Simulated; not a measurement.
# Li2GeTeO6, r2SCAN: a self-consistent calculation at fixed positions

Program: an electronic-structure code (development build), plane waves with its own PAW datasets. The cell matches entry 7710433 of the Crystallography Open Database, at 1.033 times its volume per atom.

## Input

Lengths are in Å, energies in eV and positions fractional. Keys for the starting density, mixing and convergence are left out.

```yaml
crystal:
  lattice:
    - [2.524839, 4.373146, 0.0]
    - [-2.524839, 4.373146, 0.0]
    - [0.0, -2.91543, 4.829668]
  atoms:
    - { symbol: Li, position: [0.30167, 0.30167, 0.90501] }
    - { symbol: Li, position: [0.03233, 0.03233, 0.09699] }
    - { symbol: Ge, position: [0.50701, 0.50701, 0.52103] }
    - { symbol: Te, position: [0.82695, 0.82695, 0.48085] }
    - { symbol: O, position: [0.873, 0.617, 0.725] }
    - { symbol: O, position: [0.235, 0.873, 0.725] }
    - { symbol: O, position: [0.617, 0.235, 0.725] }
    - { symbol: O, position: [0.103, 0.455, 0.275] }
    - { symbol: O, position: [0.717, 0.103, 0.275] }
    - { symbol: O, position: [0.455, 0.717, 0.275] }
kpoints:
  mp_grid: { grid: [4, 4, 4], shift: [0.0, 0.0, 0.0] }
magnetization:
  spin_polarized: false
scf:
  occupations: { method: fermi_dirac }
  lower_state_search: "off"
hamiltonian:
  pseudopotentials: { kind: paw }
  xc: r2scan
basis:
  ecutwfc: 500
```

## Result

- Free energy: -15121.2444 eV per cell, -1512.1244 eV per atom (its zero depends on the PAW datasets)
- Energy extrapolated to zero smearing: -15121.2444 eV per cell
- Valence electrons: 72
- k-points at the start of the run: 14
- Spin: not polarised

Electrons near each atom are the smooth valence density's integral over a sphere (radii in Å: Li 1.40, Ge 1.40, Te 1.40, O 0.95). The spheres may overlap, only waves up to 11 Å⁻¹ are summed, and the values aren't ionic charges.

| Atom | Electrons |
|---|---|
| Li 1 | 2.96 |
| Li 2 | 3.02 |
| Ge 3 | 14.22 |
| Te 4 | 15.21 |
| O 5 | 5.79 |
| O 6 | 5.79 |
| O 7 | 5.79 |
| O 8 | 5.79 |
| O 9 | 5.79 |
| O 10 | 5.79 |

Long-wave Fourier components of the smooth valence density, as its integral over the cell times exp(-iG·r), in electrons:

| h k l | d, Å | Re | Im |
|---|---|---|---|
| 0 0 1 | 4.830 | -24.9 | 0.05 |
| 0 1 0 | 4.187 | -5.89 | 10.6 |
| 1 1 -1 | 4.187 | -5.89 | -10.6 |
| 1 0 0 | 4.187 | -5.89 | 10.6 |
| 0 1 -1 | 3.744 | 6.35 | -10.7 |
| 1 1 0 | 3.744 | 6.35 | 10.7 |
| 1 0 -1 | 3.744 | 6.35 | -10.7 |
| 0 1 1 | 2.790 | 6.58 | -11.1 |
| 1 1 -2 | 2.790 | 6.58 | 11.1 |
| 1 0 1 | 2.790 | 6.58 | -11.1 |
| 1 2 -1 | 2.525 | 8.44 | 0.09 |
| 1 -1 0 | 2.525 | 8.44 | 0.09 |
| 2 1 -1 | 2.525 | 8.44 | -0.09 |
| 0 1 -2 | 2.416 | -3.22 | 3.89 |

This state isn't known to be the ground state.
